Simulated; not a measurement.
# Sr2Cu3S2O2, PBE: a self-consistent calculation at fixed positions

Program: an electronic-structure code (development build), plane waves with its own PAW datasets. The cell matches entry 1521705 of the Crystallography Open Database, at 1.006 times its volume per atom.

## Input

Lengths are in Å, energies in eV and positions fractional. Keys for the starting density, mixing and convergence are left out.

```yaml
crystal:
  lattice:
    - [0.0, 3.92936, 0.0]
    - [3.92936, 0.0, 0.0]
    - [1.96468, 1.96468, -9.130499]
  atoms:
    - { symbol: Sr, position: [0.5921, 0.5921, 0.8158] }
    - { symbol: Sr, position: [0.4079, 0.4079, 0.1842] }
    - { symbol: Cu, position: [0.0, 0.0, 0.0] }
    - { symbol: S, position: [0.171, 0.171, 0.658] }
    - { symbol: S, position: [0.829, 0.829, 0.342] }
    - { symbol: Cu, position: [0.25, 0.75, 0.5] }
    - { symbol: Cu, position: [0.75, 0.25, 0.5] }
    - { symbol: O, position: [0.0, 0.5, 0.0] }
    - { symbol: O, position: [0.5, 0.0, 0.0] }
kpoints:
  mp_grid: { grid: [5, 5, 2], shift: [0.5, 0.5, 0.5] }
magnetization:
  spin_polarized: false
scf:
  occupations: { method: gaussian, width: 0.0182 }
  lower_state_search: "off"
hamiltonian:
  pseudopotentials: { kind: paw }
  xc: pbe
basis:
  ecutwfc: 420
```

## Result

- Free energy: -29909.8839 eV per cell, -3323.3204 eV per atom (its zero depends on the PAW datasets)
- Energy extrapolated to zero smearing: -29909.8831 eV per cell
- Valence electrons: 101
- k-points at the start of the run: 15
- Spin: not polarised

Electrons near each atom are the smooth valence density's integral over a sphere (radii in Å: Sr 1.40, Cu 1.40, S 1.32, O 0.95). The spheres may overlap, only waves up to 11 Å⁻¹ are summed, and the values aren't ionic charges.

| Atom | Electrons |
|---|---|
| Sr 1 | 8.12 |
| Sr 2 | 8.12 |
| Cu 3 | 19.04 |
| S 4 | 5.44 |
| S 5 | 5.44 |
| Cu 6 | 18.57 |
| Cu 7 | 18.57 |
| O 8 | 5.68 |
| O 9 | 5.68 |

Long-wave Fourier components of the smooth valence density, as its integral over the cell times exp(-iG·r), in electrons:

| h k l | d, Å | Re | Im |
|---|---|---|---|
| 0 0 1 | 9.130 | -5.46 | 0.00 |
| 0 0 2 | 4.565 | 48.3 | 0.00 |
| 0 1 0 | 3.841 | 9.38 | 0.00 |
| 0 1 1 | 3.841 | 9.38 | 0.00 |
| 1 0 0 | 3.841 | 9.38 | 0.00 |
| 1 0 1 | 3.841 | 9.38 | 0.00 |
| 0 1 2 | 3.301 | 10.6 | 0.00 |
| 0 1 -1 | 3.301 | 10.6 | 0.00 |
| 1 0 2 | 3.301 | 10.6 | 0.00 |
| 1 0 -1 | 3.301 | 10.6 | 0.00 |
| 0 0 3 | 3.043 | -9.23 | 0.00 |
| 1 1 1 | 2.779 | -9.70 | 0.00 |
| 1 -1 0 | 2.779 | -9.70 | 0.00 |
| 0 1 3 | 2.675 | 23.9 | 0.00 |

This state isn't known to be the ground state.
